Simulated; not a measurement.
# Fe6P3, PBE: a self-consistent calculation at fixed positions

Program: an electronic-structure code (development build), plane waves with its own PAW datasets. The cell matches entry 9012616 of the Crystallography Open Database, at 1.014 times its volume per atom.

## Input

Lengths are in Å, energies in eV and positions fractional. Keys for the starting density, mixing and convergence are left out.

```yaml
crystal:
  lattice:
    - [2.95175, 5.11258, 0.0]
    - [-2.95175, 5.11258, 0.0]
    - [0.0, 0.0, 3.452498]
  atoms:
    - { symbol: Fe, position: [0.256, 0.744, 0.0] }
    - { symbol: Fe, position: [0.744, 0.0, 0.0] }
    - { symbol: Fe, position: [0.0, 0.256, 0.0] }
    - { symbol: Fe, position: [0.589, 0.411, 0.5] }
    - { symbol: Fe, position: [0.411, 0.0, 0.5] }
    - { symbol: Fe, position: [0.0, 0.589, 0.5] }
    - { symbol: P, position: [0.33333, 0.33334, 0.0] }
    - { symbol: P, position: [0.66667, 0.66666, 0.0] }
    - { symbol: P, position: [0.0, 0.0, 0.5] }
kpoints:
  mp_grid: { grid: [4, 4, 5], shift: [0.0, 0.0, 0.0] }
magnetization:
  spin_polarized: false
scf:
  occupations: { method: fermi_dirac }
  lower_state_search: "off"
hamiltonian:
  pseudopotentials: { kind: paw }
  xc: pbe
basis:
  ecutwfc: 420
```

## Result

- Free energy: -29153.0623 eV per cell, -3239.2291 eV per atom (its zero depends on the PAW datasets)
- Energy extrapolated to zero smearing: -29152.8070 eV per cell
- Valence electrons: 111
- k-points at the start of the run: 12
- Spin: not polarised

Electrons near each atom are the smooth valence density's integral over a sphere (radii in Å: Fe 1.40, P 1.39). The spheres may overlap, only waves up to 11 Å⁻¹ are summed, and the values aren't ionic charges.

| Atom | Electrons |
|---|---|
| Fe 1 | 16.41 |
| Fe 2 | 16.41 |
| Fe 3 | 16.41 |
| Fe 4 | 15.87 |
| Fe 5 | 15.87 |
| Fe 6 | 15.87 |
| P 7 | 5.23 |
| P 8 | 5.23 |
| P 9 | 5.39 |

Long-wave Fourier components of the smooth valence density, as its integral over the cell times exp(-iG·r), in electrons:

| h k l | d, Å | Re | Im |
|---|---|---|---|
| 0 1 0 | 5.113 | 3.25 | 0.00 |
| 1 1 0 | 5.113 | 3.25 | 0.00 |
| 1 0 0 | 5.113 | 3.25 | 0.00 |
| 0 0 1 | 3.453 | 2.39 | 0.00 |
| 1 2 0 | 2.952 | -21.5 | 1.35 |
| 1 -1 0 | 2.952 | -21.5 | 1.35 |
| 2 1 0 | 2.952 | -21.5 | -1.35 |
| 0 1 1 | 2.861 | 14.8 | 0.00 |
| 0 1 -1 | 2.861 | 14.8 | 0.00 |
| 1 0 1 | 2.861 | 14.8 | 0.00 |
| 1 0 -1 | 2.861 | 14.8 | 0.00 |
| 1 1 1 | 2.861 | 14.8 | 0.00 |
| 1 1 -1 | 2.861 | 14.8 | 0.00 |
| 0 2 0 | 2.556 | 9.05 | 0.00 |

This state isn't known to be the ground state.
